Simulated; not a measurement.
# Ho3RuO, PBE: a self-consistent calculation at fixed positions

Program: an electronic-structure code (development build), plane waves with its own PAW datasets. The system is an isolated atom, molecule or cluster in a periodic box.

## Input

Lengths are in Å, energies in eV and positions fractional. Keys for the starting density, mixing and convergence are left out.

```yaml
crystal:
  lattice:
    - [14.04486, 0.0, 0.0]
    - [0.0, 14.04486, 0.0]
    - [0.0, 0.0, 14.04486]
  atoms:
    - { symbol: Ho, position: [0.5, 0.391564433, 0.377726997] }
    - { symbol: Ho, position: [0.363670774, 0.60009437, 0.45464066] }
    - { symbol: Ho, position: [0.636329226, 0.60009437, 0.45464066] }
    - { symbol: Ru, position: [0.5, 0.60009437, 0.621615621] }
    - { symbol: O, position: [0.5, 0.5, 0.5] }
kpoints:
  mp_grid: { grid: [1, 1, 1], shift: [0.0, 0.0, 0.0] }
magnetization:
  spin_polarized: false
scf:
  occupations: { method: gaussian, width: 0.1389 }
  lower_state_search: "off"
hamiltonian:
  pseudopotentials: { kind: paw }
  xc: pbe
basis:
  ecutwfc: 420
```

## Result

- Free energy: -40389.2516 eV per cell, -8077.8503 eV per atom (its zero depends on the PAW datasets)
- Energy extrapolated to zero smearing: -40388.6710 eV per cell
- Valence electrons: 85
- k-points at the start of the run: 1
- Spin: not polarised

Electrons near each atom are the smooth valence density's integral over a sphere (radii in Å: Ho 1.40, Ru 1.40, O 0.95). The spheres may overlap, only waves up to 11 Å⁻¹ are summed, and the values aren't ionic charges.

| Atom | Electrons |
|---|---|
| Ho 1 | 18.92 |
| Ho 2 | 18.90 |
| Ho 3 | 18.90 |
| Ru 4 | 14.76 |
| O 5 | 5.55 |

Long-wave Fourier components of the smooth valence density, as its integral over the cell times exp(-iG·r), in electrons:

| h k l | d, Å | Re | Im |
|---|---|---|---|
| 0 0 1 | 14.045 | -71.0 | -14.7 |
| 0 1 0 | 14.045 | -67.5 | 20.3 |
| 1 0 0 | 14.045 | -68.9 | 0.00 |
| 0 1 1 | 9.931 | 48.3 | -8.69 |
| 0 1 -1 | 9.931 | 65.1 | -31.1 |
| 1 0 1 | 9.931 | 56.3 | 10.5 |
| 1 0 -1 | 9.931 | 56.3 | -10.5 |
| 1 1 0 | 9.931 | 54.9 | -11.9 |
| 1 -1 0 | 9.931 | 54.9 | 11.9 |
| 1 1 1 | 8.109 | -34.9 | 4.12 |
| 1 1 -1 | 8.109 | -55.5 | 19.9 |
| 1 -1 1 | 8.109 | -55.5 | -19.9 |
| 1 -1 -1 | 8.109 | -34.9 | -4.12 |
| 0 0 2 | 7.022 | 38.9 | 24.5 |

This state isn't known to be the ground state.
